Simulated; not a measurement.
# TaCuN2Li2H2, PBE +U: a self-consistent calculation at fixed positions

Program: an electronic-structure code (development build), plane waves with its own PAW datasets. The cell is a stack of two films. It was generated, and needn't be a real material.

## Input

Lengths are in Å, energies in eV and positions fractional. Keys for the starting density, mixing and convergence are left out.

```yaml
crystal:
  lattice:
    - [3.022981, 0.010584, -0.001509]
    - [-0.743812, -5.394076, -0.0292]
    - [-0.002918, 0.031657, 5.8049]
  atoms:
    - { symbol: Ta, position: [0.689962, 0.184989, 0.271046] }
    - { symbol: Cu, position: [0.199909, 0.646135, 0.254093], spin: 1.0 }
    - { symbol: "N", position: [0.202356, 0.988904, 0.397798] }
    - { symbol: "N", position: [0.226524, 0.351629, 0.144205] }
    - { symbol: Li, position: [0.47537, 0.064915, 0.765058] }
    - { symbol: Li, position: [0.767873, 0.56759, 0.909354] }
    - { symbol: H, position: [0.878733, 0.797628, 0.651384] }
    - { symbol: H, position: [0.078538, 0.310951, 0.832754] }
kpoints:
  mp_grid: { grid: [6, 4, 3], shift: [0.5, 0.5, 0.0] }
magnetization:
  spin_polarized: true
scf:
  occupations: { method: gaussian, width: 0.1231 }
hamiltonian:
  pseudopotentials: { kind: paw }
  xc: pbe
  hubbard:
    sites: [{ species: Cu, l: d, u_eff: 3.35 }]
    projectors: all-electron-ortho-atomic
basis:
  ecutwfc: 420
```

## Result

- Free energy: -17763.4496 eV per cell, -2220.4312 eV per atom (its zero depends on the PAW datasets)
- Energy extrapolated to zero smearing: -17763.4401 eV per cell
- Valence electrons: 50
- k-points at the start of the run: 36
- Spin: collinear
- Total spin moment of the cell: about 0.3 μB

Electrons near each atom are the smooth valence density's integral over a sphere (radii in Å: Ta 1.40, Cu 1.40, N 1.02, Li 1.40, H 0.66). The spheres may overlap, only waves up to 11 Å⁻¹ are summed, and the values aren't ionic charges. The spin moments are the program's own, from other spheres that don't overlap.

| Atom | Electrons | Spin moment, μB |
|---|---|---|
| Ta 1 | 12.12 | -0.01 |
| Cu 2 | 19.12 | 0.01 |
| N 3 | 5.01 | 0.11 |
| N 4 | 5.30 | 0.02 |
| Li 5 | 2.71 | 0.00 |
| Li 6 | 2.88 | 0.01 |
| H 7 | 0.53 | 0.14 |
| H 8 | 0.59 | 0.01 |

Eigenvalues of the Hubbard occupation matrices (spin up; spin down):

- Cu 2 3d: 0.90 0.98 0.99 0.99 1.00; 0.89 0.97 0.99 0.99 0.99

Long-wave Fourier components of the smooth valence density, as its integral over the cell times exp(-iG·r), in electrons:

| h k l | d, Å | Re | Im |
|---|---|---|---|
| 0 0 1 | 5.805 | -0.46 | -28.8 |
| 0 1 0 | 5.391 | -4.72 | 1.20 |
| 0 1 -1 | 3.972 | -9.80 | -8.47 |
| 0 1 1 | 3.929 | -3.57 | 5.02 |
| 1 0 0 | 2.993 | 3.16 | -12.8 |
| 0 0 2 | 2.902 | -22.0 | 4.19 |
| 1 -1 0 | 2.788 | -16.5 | 1.71 |
| 0 2 0 | 2.696 | -3.97 | -15.8 |
| 1 0 -1 | 2.663 | 12.7 | 5.01 |
| 1 0 1 | 2.658 | -13.0 | -2.56 |
| 0 1 -2 | 2.567 | 6.53 | -7.54 |
| 0 1 2 | 2.544 | 3.93 | -0.82 |
| 1 -1 1 | 2.516 | 7.71 | 17.3 |
| 1 -1 -1 | 2.510 | -4.15 | -12.6 |

This state isn't known to be the ground state.
